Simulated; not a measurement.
# Cr2SO2, r2SCAN: a self-consistent calculation at fixed positions

Program: an electronic-structure code (development build), plane waves with its own PAW datasets. The cell is a known structure type with other elements put in, then strained and with its atoms displaced. It was generated, and needn't be a real material.

## Input

Lengths are in Å, energies in eV and positions fractional. Keys for the starting density, mixing and convergence are left out.

```yaml
crystal:
  lattice:
    - [1.74198, 3.063212, -0.032853]
    - [-1.735619, 3.059539, -0.019803]
    - [-0.02256, -0.052557, 6.009416]
  atoms:
    - { symbol: Cr, position: [0.321513, 0.345109, 0.303453] }
    - { symbol: Cr, position: [0.668183, 0.672108, 0.711044] }
    - { symbol: S, position: [0.007792, 0.996539, 0.001332] }
    - { symbol: O, position: [0.345991, 0.334486, 0.658577] }
    - { symbol: O, position: [0.660021, 0.669934, 0.374342] }
kpoints:
  mp_grid: { grid: [6, 6, 3], shift: [0.0, 0.0, 0.0] }
magnetization:
  spin_polarized: true
scf:
  occupations: { method: tetrahedron }
hamiltonian:
  pseudopotentials: { kind: paw }
  xc: r2scan
basis:
  ecutwfc: 500
```

## Result

- Free energy: -8810.3286 eV per cell, -1762.0657 eV per atom (its zero depends on the PAW datasets)
- Valence electrons: 46
- k-points at the start of the run: 56
- Spin: collinear
- Total spin moment of the cell: about 6.0 μB

Electrons near each atom are the smooth valence density's integral over a sphere (radii in Å: Cr 1.40, S 1.32, O 0.95). The spheres may overlap, only waves up to 11 Å⁻¹ are summed, and the values aren't ionic charges. The spin moments are the program's own, from other spheres that don't overlap.

| Atom | Electrons | Spin moment, μB |
|---|---|---|
| Cr 1 | 13.24 | 2.79 |
| Cr 2 | 13.40 | 2.65 |
| S 3 | 5.32 | -0.27 |
| O 4 | 5.71 | -0.14 |
| O 5 | 5.71 | -0.14 |

Long-wave Fourier components of the smooth valence density, as its integral over the cell times exp(-iG·r), in electrons:

| h k l | d, Å | Re | Im |
|---|---|---|---|
| 0 0 1 | 6.009 | -9.07 | 1.00 |
| 1 1 0 | 3.061 | -11.2 | 0.28 |
| 1 0 0 | 3.026 | -11.0 | -0.34 |
| 0 1 0 | 3.021 | -11.5 | 0.64 |
| 0 0 2 | 3.004 | -14.7 | 1.76 |
| 1 1 -1 | 2.747 | -1.23 | 0.25 |
| 1 0 -1 | 2.719 | 16.7 | 1.03 |
| 1 1 1 | 2.709 | 15.5 | -0.74 |
| 0 1 -1 | 2.701 | 15.9 | -0.36 |
| 0 1 1 | 2.697 | -1.22 | 0.23 |
| 1 0 1 | 2.687 | -2.00 | -0.97 |
| 1 1 -2 | 2.163 | 9.01 | -0.01 |
| 1 0 -2 | 2.148 | 5.69 | 0.95 |
| 0 1 -2 | 2.132 | 6.62 | 1.21 |

This state isn't known to be the ground state.
